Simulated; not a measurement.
# SeCs2As6, LDA: a self-consistent calculation at fixed positions

Program: an electronic-structure code (development build), plane waves with its own PAW datasets. The cell is a known structure type with other elements put in, at an estimated volume, with no exact symmetry. It was generated, and needn't be a real material.

## Input

Lengths are in Å, energies in eV and positions fractional. Keys for the starting density, mixing and convergence are left out.

```yaml
crystal:
  lattice:
    - [-0.00724575, 4.85308233, 4.83630597]
    - [4.86337223, 0.00140353, 4.82765669]
    - [4.90050932, 4.88156913, -0.03573355]
  atoms:
    - { symbol: Se, position: [0.006136, 0.993017, 0.995601] }
    - { symbol: Cs, position: [0.242078, 0.265722, 0.227945] }
    - { symbol: Cs, position: [0.751472, 0.755221, 0.739508] }
    - { symbol: As, position: [0.784639, 0.217552, 0.250008] }
    - { symbol: As, position: [0.225403, 0.754995, 0.24407] }
    - { symbol: As, position: [0.243223, 0.758193, 0.762033] }
    - { symbol: As, position: [0.761333, 0.250405, 0.769235] }
    - { symbol: As, position: [0.214274, 0.217334, 0.781] }
    - { symbol: As, position: [0.760206, 0.762828, 0.246508] }
kpoints:
  mp_grid: { grid: [3, 3, 3], shift: [0.0, 0.5, 0.5] }
magnetization:
  spin_polarized: false
scf:
  occupations: { method: fermi_dirac, width: 0.0313 }
  lower_state_search: "off"
hamiltonian:
  pseudopotentials: { kind: paw }
  xc: lda
total_charge: 2
basis:
  ecutwfc: 420
```

## Result

- Free energy: -45044.8744 eV per cell, -5004.9860 eV per atom (its zero depends on the PAW datasets)
- Energy extrapolated to zero smearing: -45044.8639 eV per cell
- Valence electrons: 122
- k-points at the start of the run: 14
- Spin: not polarised

Electrons near each atom are the smooth valence density's integral over a sphere (radii in Å: Se 1.40, Cs 1.40, As 1.40). The spheres may overlap, only waves up to 11 Å⁻¹ are summed, and the values aren't ionic charges.

| Atom | Electrons |
|---|---|
| Se 1 | 16.09 |
| Cs 2 | 6.68 |
| Cs 3 | 6.67 |
| As 4 | 13.72 |
| As 5 | 13.79 |
| As 6 | 13.77 |
| As 7 | 13.75 |
| As 8 | 14.03 |
| As 9 | 13.74 |

Long-wave Fourier components of the smooth valence density, as its integral over the cell times exp(-iG·r), in electrons:

| h k l | d, Å | Re | Im |
|---|---|---|---|
| 0 0 1 | 5.659 | 20.3 | 0.08 |
| 1 0 0 | 5.615 | 24.4 | -0.39 |
| 1 1 1 | 5.604 | 23.7 | 0.60 |
| 0 1 0 | 5.602 | 20.9 | 1.13 |
| 0 1 1 | 4.885 | 27.2 | -2.50 |
| 1 0 1 | 4.867 | 27.3 | -4.83 |
| 1 1 0 | 4.850 | 28.2 | -2.52 |
| 1 1 2 | 3.458 | -1.63 | 4.38 |
| 1 0 -1 | 3.458 | -1.14 | -2.02 |
| 0 1 -1 | 3.445 | -1.71 | -2.27 |
| 1 -1 0 | 3.437 | -1.23 | 2.22 |
| 1 2 1 | 3.426 | -1.15 | -2.92 |
| 2 1 1 | 3.426 | -0.55 | -5.75 |
| 0 1 2 | 2.957 | 10.6 | 0.58 |

This state isn't known to be the ground state.
